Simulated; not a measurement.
# Re2Ti2, r2SCAN: a self-consistent calculation at fixed positions

Program: an electronic-structure code (development build), plane waves with its own PAW datasets. The cell is strained, with displaced atoms. It was generated, and needn't be a real material.

## Input

Lengths are in Å, energies in eV and positions fractional. Keys for the starting density, mixing and convergence are left out.

```yaml
crystal:
  lattice:
    - [3.041852, -0.072416, -3.131585]
    - [-0.083015, 3.14656, -0.010599]
    - [3.034878, -0.093614, 3.124611]
  atoms:
    - { symbol: Re, position: [0.021807, 0.001603, 0.996265] }
    - { symbol: Re, position: [0.504248, 0.952887, 0.497172] }
    - { symbol: Ti, position: [0.999503, 0.466613, 0.494626] }
    - { symbol: Ti, position: [0.495634, 0.492106, 0.013335] }
kpoints:
  mp_grid: { grid: [4, 6, 4], shift: [0.5, 0.5, 0.5] }
magnetization:
  spin_polarized: false
scf:
  occupations: { method: fermi_dirac, width: 0.1434 }
  lower_state_search: "off"
hamiltonian:
  pseudopotentials: { kind: paw }
  xc: r2scan
basis:
  ecutwfc: 500
```

## Result

- Free energy: -26771.9254 eV per cell, -6692.9814 eV per atom (its zero depends on the PAW datasets)
- Energy extrapolated to zero smearing: -26771.8248 eV per cell
- Valence electrons: 54
- k-points at the start of the run: 48
- Spin: not polarised

Electrons near each atom are the smooth valence density's integral over a sphere (radii in Å: Re 1.40, Ti 1.40). The spheres may overlap, only waves up to 11 Å⁻¹ are summed, and the values aren't ionic charges.

| Atom | Electrons |
|---|---|
| Re 1 | 13.84 |
| Re 2 | 13.84 |
| Ti 3 | 11.37 |
| Ti 4 | 11.41 |

Long-wave Fourier components of the smooth valence density, as its integral over the cell times exp(-iG·r), in electrons:

| h k l | d, Å | Re | Im |
|---|---|---|---|
| 1 0 0 | 4.362 | -0.10 | -1.47 |
| 0 0 1 | 4.351 | -0.03 | -1.04 |
| 0 1 0 | 3.143 | 1.97 | 0.49 |
| 1 0 -1 | 3.128 | 2.07 | -2.40 |
| 1 0 1 | 3.035 | 1.93 | -0.89 |
| 0 1 -1 | 2.602 | 0.21 | -1.88 |
| 1 -1 0 | 2.592 | 0.45 | 2.52 |
| 1 1 0 | 2.510 | 0.29 | -3.58 |
| 0 1 1 | 2.497 | 0.14 | -0.24 |
| 1 -1 1 | 2.244 | 21.8 | -3.78 |
| 1 1 -1 | 2.225 | 21.4 | 2.27 |
| 1 -1 -1 | 2.210 | 21.0 | -3.57 |
| 2 0 0 | 2.181 | 21.0 | -1.39 |
| 0 0 2 | 2.175 | 21.0 | -0.09 |

This state isn't known to be the ground state.
